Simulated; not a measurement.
# Mn2H8Lu4, a composed functional: a self-consistent calculation at fixed positions

Program: an electronic-structure code (development build), plane waves with its own PAW datasets. The cell is a known structure type with other elements put in, then strained and with its atoms displaced. It was generated, and needn't be a real material.

## Input

Lengths are in Å, energies in eV and positions fractional. Keys for the starting density, mixing and convergence are left out.

```yaml
crystal:
  lattice:
    - [0.054367, 4.738283, 4.8402]
    - [4.624878, 0.071476, 4.82309]
    - [4.640462, 4.736757, 0.055893]
  atoms:
    - { symbol: Mn, position: [0.013784, 0.998975, 0.986329] }
    - { symbol: Mn, position: [0.264002, 0.241419, 0.232926] }
    - { symbol: H, position: [0.398523, 0.394842, 0.34933] }
    - { symbol: H, position: [0.359091, 0.854759, 0.881077] }
    - { symbol: H, position: [0.413948, 0.344288, 0.87196] }
    - { symbol: H, position: [0.862566, 0.365473, 0.882484] }
    - { symbol: H, position: [0.881411, 0.337198, 0.390844] }
    - { symbol: H, position: [0.871004, 0.908235, 0.859814] }
    - { symbol: H, position: [0.381438, 0.88059, 0.363669] }
    - { symbol: H, position: [0.901828, 0.882235, 0.355208] }
    - { symbol: Lu, position: [0.630755, 0.630309, 0.628841] }
    - { symbol: Lu, position: [0.128881, 0.605357, 0.627189] }
    - { symbol: Lu, position: [0.605439, 0.622737, 0.153506] }
    - { symbol: Lu, position: [0.627293, 0.151112, 0.609433] }
kpoints:
  mp_grid: { grid: [4, 4, 4], shift: [0.0, 0.0, 0.5] }
magnetization:
  spin_polarized: false
scf:
  occupations: { method: cold, width: 0.0205 }
  lower_state_search: "off"
hamiltonian:
  pseudopotentials: { kind: paw }
  xc: { exchange: r2scan, correlation: pbe }
basis:
  ecutwfc: 500
```

## Result

- Free energy: -66895.8212 eV per cell, -4778.2729 eV per atom (its zero depends on the PAW datasets)
- Energy extrapolated to zero smearing: -66895.8213 eV per cell
- Valence electrons: 138
- k-points at the start of the run: 32
- Spin: not polarised

Electrons near each atom are the smooth valence density's integral over a sphere (radii in Å: Mn 1.40, H 0.66, Lu 1.40). The spheres may overlap, only waves up to 11 Å⁻¹ are summed, and the values aren't ionic charges.

| Atom | Electrons |
|---|---|
| Mn 1 | 13.93 |
| Mn 2 | 13.86 |
| H 3 | 0.66 |
| H 4 | 0.65 |
| H 5 | 0.66 |
| H 6 | 0.63 |
| H 7 | 0.64 |
| H 8 | 0.62 |
| H 9 | 0.65 |
| H 10 | 0.62 |
| Lu 11 | 22.77 |
| Lu 12 | 22.77 |
| Lu 13 | 22.83 |
| Lu 14 | 22.86 |

Long-wave Fourier components of the smooth valence density, as its integral over the cell times exp(-iG·r), in electrons:

| h k l | d, Å | Re | Im |
|---|---|---|---|
| 1 1 1 | 5.499 | -17.6 | -18.2 |
| 0 0 1 | 5.414 | -19.8 | 15.1 |
| 1 0 0 | 5.413 | -20.2 | 14.9 |
| 0 1 0 | 5.389 | -20.6 | 13.2 |
| 1 1 0 | 4.803 | 4.16 | -0.81 |
| 1 0 1 | 4.701 | 2.01 | -0.17 |
| 0 1 1 | 4.605 | 6.21 | -0.95 |
| 2 1 1 | 3.386 | 22.6 | -0.39 |
| 1 2 1 | 3.338 | 22.4 | 12.5 |
| 0 1 -1 | 3.334 | 22.9 | 2.03 |
| 1 1 2 | 3.314 | 22.5 | 10.9 |
| 1 0 -1 | 3.311 | 22.6 | -11.5 |
| 1 -1 0 | 3.265 | 22.1 | -0.76 |
| 2 2 1 | 2.902 | 29.8 | -38.1 |

This state isn't known to be the ground state.
